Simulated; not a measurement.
# S2In2, r2SCAN: a self-consistent calculation at fixed positions

Program: an electronic-structure code (development build), plane waves with its own PAW datasets. The cell is a known structure type with other elements put in, then strained and with its atoms displaced. It was generated, and needn't be a real material.

## Input

Lengths are in Å, energies in eV and positions fractional. Keys for the starting density, mixing and convergence are left out.

```yaml
crystal:
  lattice:
    - [1.912932, 3.340087, 0.006385]
    - [-1.964493, 3.369856, -0.041349]
    - [0.117905, -2.279241, 8.373498]
  atoms:
    - { symbol: S, position: [0.573751, 0.632796, 0.835589] }
    - { symbol: S, position: [0.852568, 0.88905, 0.501919] }
    - { symbol: In, position: [0.039559, 0.935912, 0.015015] }
    - { symbol: In, position: [0.111124, 0.079943, 0.333145] }
kpoints:
  mp_grid: { grid: [5, 5, 2], shift: [0.5, 0.0, 0.0] }
magnetization:
  spin_polarized: false
scf:
  occupations: { method: fermi_dirac }
  lower_state_search: "off"
hamiltonian:
  pseudopotentials: { kind: paw }
  xc: r2scan
basis:
  ecutwfc: 500
```

## Result

- Free energy: -13037.0633 eV per cell, -3259.2658 eV per atom (its zero depends on the PAW datasets)
- Energy extrapolated to zero smearing: -13037.0633 eV per cell
- Valence electrons: 38
- k-points at the start of the run: 26
- Spin: not polarised

Electrons near each atom are the smooth valence density's integral over a sphere (radii in Å: S 1.32, In 1.40). The spheres may overlap, only waves up to 11 Å⁻¹ are summed, and the values aren't ionic charges.

| Atom | Electrons |
|---|---|
| S 1 | 5.19 |
| S 2 | 5.24 |
| In 3 | 11.42 |
| In 4 | 11.47 |

Long-wave Fourier components of the smooth valence density, as the integral over the cell of the density times exp(-iG·r), in electrons:

| h k l | d, Å | Re | Im |
|---|---|---|---|
| 0 0 1 | 8.360 | 3.22 | -6.61 |
| 0 0 2 | 4.180 | 6.59 | 9.79 |
| 0 1 0 | 3.337 | 15.1 | 3.57 |
| 1 1 -1 | 3.329 | 11.2 | 3.00 |
| 1 0 0 | 3.312 | 13.3 | -3.40 |
| 0 1 -1 | 3.284 | 5.54 | 13.0 |
| 1 1 0 | 3.232 | 11.4 | -6.19 |
| 1 0 -1 | 3.210 | 7.28 | 7.29 |
| 1 1 -2 | 2.970 | -2.94 | 6.90 |
| 1 0 1 | 2.964 | -3.66 | -8.59 |
| 0 1 1 | 2.942 | -3.57 | -3.80 |
| 0 1 -2 | 2.837 | 3.77 | 2.55 |
| 0 0 3 | 2.787 | 9.17 | -1.75 |
| 1 1 1 | 2.776 | 2.33 | -1.57 |

This state isn't known to be the ground state.
